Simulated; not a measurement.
# MnSnF6, PBE +U with spin-orbit coupling: a self-consistent calculation at fixed positions

Program: an electronic-structure code (development build), plane waves with its own PAW datasets. The cell is a known structure type with other elements put in, at an estimated volume. It was generated, and needn't be a real material.

## Input

Lengths are in Å, energies in eV and positions fractional. Keys for the starting density, mixing and convergence are left out.

```yaml
crystal:
  lattice:
    - [2.608302, 4.517708, 0.0]
    - [-2.608302, 4.517708, 0.0]
    - [-2.608302, 1.505899, 4.645197]
  atoms:
    - { symbol: Mn, position: [0.5, 0.0, 0.5], spin: 4.5, spin_axis: [0.5, 0.86603, 0.0] }
    - { symbol: Sn, position: [0.0, 0.0, 0.0] }
    - { symbol: F, position: [0.421, 0.56, 0.249] }
    - { symbol: F, position: [0.019, 0.172, 0.249] }
    - { symbol: F, position: [0.809, 0.77, 0.249] }
    - { symbol: F, position: [0.579, 0.44, 0.751] }
    - { symbol: F, position: [0.981, 0.828, 0.751] }
    - { symbol: F, position: [0.191, 0.23, 0.751] }
kpoints:
  mp_grid: { grid: [4, 5, 4], shift: [0.0, 0.0, 0.0] }
magnetization:
  noncollinear: true
  spin_orbit: true
scf:
  occupations: { method: cold, width: 0.0804 }
hamiltonian:
  pseudopotentials: { kind: paw_fr }
  xc: pbe
  hubbard:
    projectors: all-electron-ortho-atomic
    sites: [{ species: Mn, l: d, u_eff: 5.33 }]
basis:
  ecutwfc: 420
```

## Result

- Free energy: -14776.6094 eV per cell, -1847.0762 eV per atom (its zero depends on the PAW datasets)
- Energy extrapolated to zero smearing: -14776.6094 eV per cell
- Valence electrons: 71
- k-points at the start of the run: 42
- Spin: spinor wavefunctions
- Total spin moment of the cell: about (2.5, 4.3, 0.0) μB

Electrons near each atom are the smooth valence density's integral over a sphere (radii in Å: Mn 1.40, Sn 1.40, F 0.96). The spheres may overlap, only waves up to 11 Å⁻¹ are summed, and the values aren't ionic charges. The spin moments are the program's own, under a smooth weight round each atom that overlaps its neighbours', so an atom can show some of a neighbour's spin and they needn't add up to the total.

| Atom | Electrons | Spin moment (x, y, z), μB |
|---|---|---|
| Mn 1 | 13.39 | 2.21, 3.82, 0.00 |
| Sn 2 | 12.83 | 0.00, 0.00, 0.00 |
| F 3 | 6.71 | 0.03, 0.04, 0.00 |
| F 4 | 6.71 | 0.03, 0.04, 0.00 |
| F 5 | 6.71 | 0.03, 0.04, 0.00 |
| F 6 | 6.71 | 0.03, 0.04, 0.00 |
| F 7 | 6.71 | 0.03, 0.04, 0.00 |
| F 8 | 6.71 | 0.03, 0.04, 0.00 |

Eigenvalues of the Hubbard occupation matrices (spin and orbital together):

- Mn 1 3d: 0.01 0.01 0.01 0.04 0.04 1.00 1.00 1.00 1.00 1.00

Long-wave Fourier components of the smooth valence density, as its integral over the cell times exp(-iG·r), in electrons:

| h k l | d, Å | Re | Im |
|---|---|---|---|
| 0 0 1 | 4.645 | -1.54 | 0.00 |
| 0 1 1 | 4.298 | 4.14 | 0.00 |
| 1 0 0 | 4.298 | 4.14 | 0.00 |
| 1 1 0 | 4.298 | 4.14 | 0.00 |
| 0 1 0 | 3.791 | 16.7 | 0.00 |
| 1 0 -1 | 3.791 | 16.7 | 0.00 |
| 1 1 1 | 3.791 | 16.7 | 0.00 |
| 1 1 -1 | 2.759 | 20.8 | 0.00 |
| 1 0 1 | 2.759 | 20.8 | 0.00 |
| 0 1 2 | 2.759 | 20.8 | 0.00 |
| 1 -1 -1 | 2.608 | 3.15 | 0.00 |
| 1 2 1 | 2.608 | 3.15 | 0.00 |
| 2 1 0 | 2.608 | 3.15 | 0.00 |
| 0 1 -1 | 2.372 | -6.90 | 0.00 |

This state isn't known to be the ground state.
